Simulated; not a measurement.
# CrCuS2, a composed functional: a self-consistent calculation at fixed positions

Program: an electronic-structure code (development build), plane waves with its own PAW datasets. The cell is a known structure type with other elements put in, at an estimated volume. It was generated, and needn't be a real material.

## Input

Lengths are in Å, energies in eV and positions fractional. Keys for the starting density, mixing and convergence are left out.

```yaml
crystal:
  lattice:
    - [1.641934, 2.84391, 0.0]
    - [-1.641934, 2.84391, 0.0]
    - [0.0, 0.0, 6.135292]
  atoms:
    - { symbol: Cr, position: [0.0, 0.0, 0.0], spin: 3.0 }
    - { symbol: Cu, position: [0.0, 0.0, 0.5], spin: 1.0 }
    - { symbol: S, position: [0.3333, 0.3334, 0.245], spin: 0.0 }
    - { symbol: S, position: [0.6667, 0.6666, 0.755], spin: 0.0 }
kpoints:
  mp_grid: { grid: [4, 4, 2], shift: [0, 0, 0] }
magnetization:
  spin_polarized: true
scf:
  occupations: { method: fermi_dirac, width: 0.013 }
hamiltonian:
  pseudopotentials: { kind: paw }
  xc: { exchange: pbe, correlation: pbe, exx: { coeff: 0.442 } }
basis:
  ecutwfc: 420
```

## Result

The hybrid ran on the mesh above. Its free energy and density were then corrected to a 6×6×3 mesh, by adding the change that a PBE run showed between the two meshes.

- Free energy: -11810.0941 eV per cell, -2952.5235 eV per atom (its zero depends on the PAW datasets)
- Valence electrons: 45
- k-points at the start of the run: 14
- Spin: collinear
- Total spin moment of the cell: about 3.1 μB

Electrons near each atom are the smooth valence density's integral over a sphere (radii in Å: Cr 1.40, Cu 1.40, S 1.32). The spheres may overlap, only waves up to 11 Å⁻¹ are summed, and the values aren't ionic charges. The spin moments are the program's own, from other spheres that don't overlap.

| Atom | Electrons | Spin moment, μB |
|---|---|---|
| Cr 1 | 13.33 | 2.88 |
| Cu 2 | 18.67 | 0.00 |
| S 3 | 5.62 | -0.07 |
| S 4 | 5.62 | -0.07 |

Long-wave Fourier components of the smooth valence density, as the integral over the cell of the density times exp(-iG·r), in electrons:

| h k l | d, Å | Re | Im |
|---|---|---|---|
| 0 0 1 | 6.135 | -4.94 | 0.00 |
| 0 0 2 | 3.068 | 18.7 | 0.00 |
| 0 1 0 | 2.844 | 20.9 | 0.00 |
| 1 0 0 | 2.844 | 20.9 | 0.00 |
| 1 1 0 | 2.844 | 20.9 | 0.00 |
| 0 1 1 | 2.580 | -8.75 | 0.00 |
| 0 1 -1 | 2.580 | -1.99 | 0.00 |
| 1 0 1 | 2.580 | -8.76 | 0.00 |
| 1 0 -1 | 2.580 | -1.99 | 0.00 |
| 1 1 1 | 2.580 | -1.99 | 0.00 |
| 1 1 -1 | 2.580 | -8.76 | 0.00 |
| 0 1 2 | 2.086 | 19.6 | 0.00 |
| 0 1 -2 | 2.086 | 19.9 | 0.00 |
| 1 0 2 | 2.086 | 19.6 | 0.00 |

This state isn't known to be the ground state. The atoms' spin moments are those before the correction to the finer mesh. A hybrid can settle in a wrong state on a partly filled d or f shell, so these values are doubtful.
